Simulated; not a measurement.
# Rh2H4Br2F2, PBE with spin-orbit coupling: a self-consistent calculation at fixed positions

Program: an electronic-structure code (development build), plane waves with its own PAW datasets. The cell is a known structure type with other elements put in, at an estimated volume. It was generated, and needn't be a real material.

## Input

Lengths are in Å, energies in eV and positions fractional. Keys for the starting density, mixing and convergence are left out.

```yaml
crystal:
  lattice:
    - [7.241901, 0.0, 0.0]
    - [0.0, 4.438388, 0.0]
    - [-1.678448, 0.0, 5.103541]
  atoms:
    - { symbol: Rh, position: [0.1916, 0.8602, 0.3506] }
    - { symbol: Rh, position: [0.8084, 0.3602, 0.6494] }
    - { symbol: H, position: [0.15, 0.6089, 0.292] }
    - { symbol: H, position: [0.85, 0.1089, 0.708] }
    - { symbol: H, position: [0.265, 0.894, 0.572] }
    - { symbol: H, position: [0.735, 0.394, 0.428] }
    - { symbol: Br, position: [0.3661, 0.9939, 0.1699] }
    - { symbol: Br, position: [0.6339, 0.4939, 0.8301] }
    - { symbol: F, position: [0.014, 0.0425, 0.2628] }
    - { symbol: F, position: [0.986, 0.5425, 0.7372] }
kpoints:
  mp_grid: { grid: [3, 4, 4], shift: [0.0, 0.5, 0.5] }
magnetization:
  noncollinear: true
  spin_orbit: true
scf:
  occupations: { method: gaussian, width: 0.1144 }
hamiltonian:
  pseudopotentials: { kind: paw_fr }
  xc: pbe
basis:
  ecutwfc: 420
```

## Result

- Free energy: -20025.5170 eV per cell, -2002.5517 eV per atom (its zero depends on the PAW datasets)
- Energy extrapolated to zero smearing: -20025.4892 eV per cell
- Valence electrons: 66
- k-points at the start of the run: 12
- Spin: spinor wavefunctions, with every site's spin moment under 0.01 μB

Electrons near each atom are the smooth valence density's integral over a sphere (radii in Å: Rh 1.40, H 0.66, Br 1.40, F 0.96). The spheres may overlap, only waves up to 11 Å⁻¹ are summed, and the values aren't ionic charges.

| Atom | Electrons |
|---|---|
| Rh 1 | 19.84 |
| Rh 2 | 19.84 |
| H 3 | 1.29 |
| H 4 | 1.29 |
| H 5 | 1.36 |
| H 6 | 1.36 |
| Br 7 | 7.04 |
| Br 8 | 7.04 |
| F 9 | 7.34 |
| F 10 | 7.34 |

Long-wave Fourier components of the smooth valence density, as its integral over the cell times exp(-iG·r), in electrons:

| h k l | d, Å | Re | Im |
|---|---|---|---|
| 1 0 0 | 6.879 | 17.2 | 0.00 |
| 0 0 1 | 5.104 | -14.9 | 0.00 |
| 1 0 -1 | 4.896 | 18.9 | 0.00 |
| 1 1 0 | 3.729 | 19.6 | -21.6 |
| 1 -1 0 | 3.729 | -19.6 | -21.6 |
| 1 0 1 | 3.596 | -33.2 | 0.00 |
| 2 0 0 | 3.440 | -9.04 | 0.00 |
| 2 0 -1 | 3.384 | 20.1 | 0.00 |
| 0 1 1 | 3.349 | 12.0 | -27.1 |
| 0 1 -1 | 3.349 | -12.0 | 27.1 |
| 1 1 -1 | 3.288 | -13.2 | 16.9 |
| 1 -1 -1 | 3.288 | 13.2 | 16.9 |
| 1 1 1 | 2.794 | -7.33 | -4.16 |
| 1 -1 1 | 2.794 | 7.33 | -4.16 |

A later search on this cell and these settings reached a state 13 meV per atom lower, so the state above isn't the ground state.
